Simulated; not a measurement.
# Rh4Eu2, PBE: a self-consistent calculation at fixed positions

Program: an electronic-structure code (development build), plane waves with its own PAW datasets. The cell is strained, with displaced atoms. It was generated, and needn't be a real material.

## Input

Lengths are in Å, energies in eV and positions fractional. Keys for the starting density, mixing and convergence are left out.

```yaml
crystal:
  lattice:
    - [0.074119, 3.777688, 3.662586]
    - [3.873625, -0.014799, 3.751504]
    - [3.742052, 3.735032, 0.116775]
  atoms:
    - { symbol: Rh, position: [0.629374, 0.620214, 0.624934] }
    - { symbol: Rh, position: [0.121062, 0.628183, 0.618759] }
    - { symbol: Rh, position: [0.622755, 0.621101, 0.122142] }
    - { symbol: Rh, position: [0.619821, 0.132787, 0.630196] }
    - { symbol: Eu, position: [0.996693, 0.000172, 0.007665] }
    - { symbol: Eu, position: [0.253303, 0.236608, 0.251602] }
kpoints:
  mp_grid: { grid: [4, 4, 4], shift: [0.0, 0.5, 0.0] }
magnetization:
  spin_polarized: false
scf:
  occupations: { method: fermi_dirac }
  lower_state_search: "off"
hamiltonian:
  pseudopotentials: { kind: paw }
  xc: pbe
basis:
  ecutwfc: 420
```

## Result

- Free energy: -43135.1388 eV per cell, -7189.1898 eV per atom (its zero depends on the PAW datasets)
- Energy extrapolated to zero smearing: -43134.3751 eV per cell
- Valence electrons: 102
- k-points at the start of the run: 32
- Spin: not polarised

Electrons near each atom are the smooth valence density's integral over a sphere (radii in Å: Rh 1.40, Eu 1.40). The spheres may overlap, only waves up to 11 Å⁻¹ are summed, and the values aren't ionic charges.

| Atom | Electrons |
|---|---|
| Rh 1 | 16.43 |
| Rh 2 | 16.47 |
| Rh 3 | 16.49 |
| Rh 4 | 16.43 |
| Eu 5 | 14.93 |
| Eu 6 | 14.93 |

Long-wave Fourier components of the smooth valence density, as its integral over the cell times exp(-iG·r), in electrons:

| h k l | d, Å | Re | Im |
|---|---|---|---|
| 0 1 0 | 4.393 | -6.31 | 5.80 |
| 1 1 1 | 4.371 | -6.74 | -7.36 |
| 1 0 0 | 4.253 | -6.73 | 6.83 |
| 0 0 1 | 4.190 | -6.52 | 5.99 |
| 0 1 1 | 3.766 | 1.14 | -1.47 |
| 1 0 1 | 3.763 | -1.55 | 0.00 |
| 1 1 0 | 3.644 | 0.67 | -0.48 |
| 1 2 1 | 2.695 | 17.1 | 2.58 |
| 1 -1 0 | 2.683 | 17.1 | -2.60 |
| 1 1 2 | 2.642 | 16.7 | -1.01 |
| 2 1 1 | 2.629 | 16.7 | 0.30 |
| 0 1 -1 | 2.607 | 16.5 | 0.99 |
| 1 0 -1 | 2.549 | 16.1 | 0.98 |
| 0 2 1 | 2.308 | 18.4 | 17.4 |

This state isn't known to be the ground state.
